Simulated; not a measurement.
# Se2CrCu, PBE +U with spin-orbit coupling: a self-consistent calculation at fixed positions

Program: an electronic-structure code (development build), plane waves with its own PAW datasets. The cell matches entry 1537382 of the Crystallography Open Database, at 0.984 times its volume per atom.

## Input

Lengths are in Å, energies in eV and positions fractional. Keys for the starting density, mixing and convergence are left out.

```yaml
crystal:
  lattice:
    - [3.648704, 0.0, 0.0]
    - [-1.824352, 3.159873, 0.0]
    - [-1.824352, 1.053291, 6.430898]
  atoms:
    - { symbol: Se, position: [0.0, 0.0, 0.0] }
    - { symbol: Se, position: [0.13, 0.87, 0.39] }
    - { symbol: Cr, position: [0.74, 0.26, 0.22], spin: 3, spin_axis: [-0.26959, 0.15565, 0.95031] }
    - { symbol: Cu, position: [0.26, 0.74, 0.78], spin: 1, spin_axis: [-0.26959, 0.15565, 0.95031] }
kpoints:
  mp_grid: { grid: [6, 6, 3], shift: [0.0, 0.0, 0.5] }
magnetization:
  noncollinear: true
  spin_orbit: true
scf:
  occupations: { method: fermi_dirac, width: 0.0218 }
hamiltonian:
  pseudopotentials: { kind: paw_fr }
  xc: pbe
  hubbard:
    projectors: all-electron-ortho-atomic
    sites:
      - { species: Cr, l: d, u_eff: 4.0 }
      - { species: Cu, l: d, u_eff: 5.02 }
basis:
  ecutwfc: 420
```

## Result

- Free energy: -20938.6872 eV per cell, -5234.6718 eV per atom (its zero depends on the PAW datasets)
- Energy extrapolated to zero smearing: -20938.6861 eV per cell
- Valence electrons: 65
- k-points at the start of the run: 108
- Spin: spinor wavefunctions
- Total spin moment of the cell: about (-2.8, 1.6, -0.1) μB

Electrons near each atom are the smooth valence density's integral over a sphere (radii in Å: Se 1.40, Cr 1.40, Cu 1.40). The spheres may overlap, only waves up to 11 Å⁻¹ are summed, and the values aren't ionic charges. The spin moments are the program's own, under a smooth weight round each atom that overlaps its neighbours', so an atom can show some of a neighbour's spin and they needn't add up to the total.

| Atom | Electrons | Spin moment (x, y, z), μB |
|---|---|---|
| Se 1 | 15.34 | 0.08, -0.04, 0.00 |
| Se 2 | 15.40 | 0.08, -0.05, 0.00 |
| Cr 3 | 13.62 | -2.78, 1.61, -0.09 |
| Cu 4 | 18.42 | 0.04, -0.02, 0.00 |

Eigenvalues of the Hubbard occupation matrices (spin and orbital together):

- Cr 3 3d: 0.03 0.08 0.08 0.19 0.19 0.72 0.72 0.96 0.97 0.99
- Cu 4 3d: 0.98 0.98 0.98 0.98 0.99 0.99 1.00 1.00 1.00 1.00

Long-wave Fourier components of the smooth valence density, as its integral over the cell times exp(-iG·r), in electrons:

| h k l | d, Å | Re | Im |
|---|---|---|---|
| 0 0 1 | 6.431 | 8.99 | -4.14 |
| 0 0 2 | 3.215 | -9.61 | 13.1 |
| 0 1 0 | 3.118 | 17.2 | 13.3 |
| 1 0 0 | 3.118 | 17.2 | -13.3 |
| 1 -1 -1 | 3.118 | 17.3 | 13.3 |
| 0 1 1 | 3.003 | -13.6 | -10.2 |
| 1 0 -1 | 3.003 | -13.6 | 10.2 |
| 1 -1 0 | 3.003 | -13.6 | -10.2 |
| 0 1 -1 | 2.643 | 21.7 | 0.06 |
| 1 0 1 | 2.643 | 21.7 | -0.06 |
| 1 -1 -2 | 2.643 | 21.7 | 0.06 |
| 0 1 2 | 2.445 | -2.71 | 2.77 |
| 1 0 -2 | 2.445 | -2.71 | -2.77 |
| 1 -1 1 | 2.445 | -2.71 | 2.77 |

This state isn't known to be the ground state.
